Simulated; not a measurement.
# SeNi, PBE with spin-orbit coupling: a self-consistent calculation at fixed positions

Program: an electronic-structure code (development build), plane waves with its own PAW datasets. The cell is a known structure type with other elements put in, then strained and with its atoms displaced. It was generated, and needn't be a real material.

## Input

Lengths are in Å, energies in eV and positions fractional. Keys for the starting density, mixing and convergence are left out.

```yaml
crystal:
  lattice:
    - [-0.007274, 2.77039, 2.734473]
    - [2.773745, 0.004645, 2.722554]
    - [2.797806, 2.782532, -0.019416]
  atoms:
    - { symbol: Se, position: [0.03251, 0.998043, 0.951764] }
    - { symbol: Ni, position: [0.324843, 0.156345, 0.219953], spin: 2, spin_axis: [0.70903, 0.70516, -0.00492] }
kpoints:
  mp_grid: { grid: [6, 6, 6], shift: [0.0, 0.0, 0.5] }
magnetization:
  noncollinear: true
  spin_orbit: true
scf:
  occupations: { method: fermi_dirac, width: 0.0242 }
hamiltonian:
  pseudopotentials: { kind: paw_fr }
  xc: pbe
basis:
  ecutwfc: 420
```

## Result

- Free energy: -11309.4115 eV per cell, -5654.7058 eV per atom (its zero depends on the PAW datasets)
- Energy extrapolated to zero smearing: -11309.4088 eV per cell
- Valence electrons: 34
- k-points at the start of the run: 216
- Spin: spinor wavefunctions
- Total spin moment of the cell: about (0.1, 0.1, 0.0) μB

Electrons near each atom are the smooth valence density's integral over a sphere (radii in Å: Se 1.40, Ni 1.38). The spheres may overlap, only waves up to 11 Å⁻¹ are summed, and the values aren't ionic charges. The spin moments are the program's own, under a smooth weight round each atom that overlaps its neighbours', so an atom can show some of a neighbour's spin and they needn't add up to the total.

| Atom | Electrons | Spin moment (x, y, z), μB |
|---|---|---|
| Se 1 | 15.09 | 0.02, 0.01, 0.00 |
| Ni 2 | 17.58 | 0.10, 0.06, 0.00 |

Long-wave Fourier components of the smooth valence density, as its integral over the cell times exp(-iG·r), in electrons:

| h k l | d, Å | Re | Im |
|---|---|---|---|
| 0 0 1 | 3.216 | 13.4 | -10.4 |
| 1 0 0 | 3.198 | 4.69 | -14.7 |
| 1 1 1 | 3.186 | 6.95 | 14.5 |
| 0 1 0 | 3.179 | 19.0 | -11.4 |
| 0 1 1 | 2.789 | 0.49 | -5.99 |
| 1 0 1 | 2.774 | -2.30 | 4.64 |
| 1 1 0 | 2.738 | -2.87 | -3.47 |
| 1 1 2 | 1.973 | 16.1 | 8.01 |
| 1 0 -1 | 1.965 | 14.8 | -10.0 |
| 1 -1 0 | 1.961 | 12.5 | -10.6 |
| 0 1 -1 | 1.951 | 16.8 | 1.82 |
| 2 1 1 | 1.946 | 17.6 | -2.37 |
| 1 2 1 | 1.943 | 13.9 | 8.93 |
| 0 1 2 | 1.687 | -2.12 | 8.77 |

This state isn't known to be the ground state.
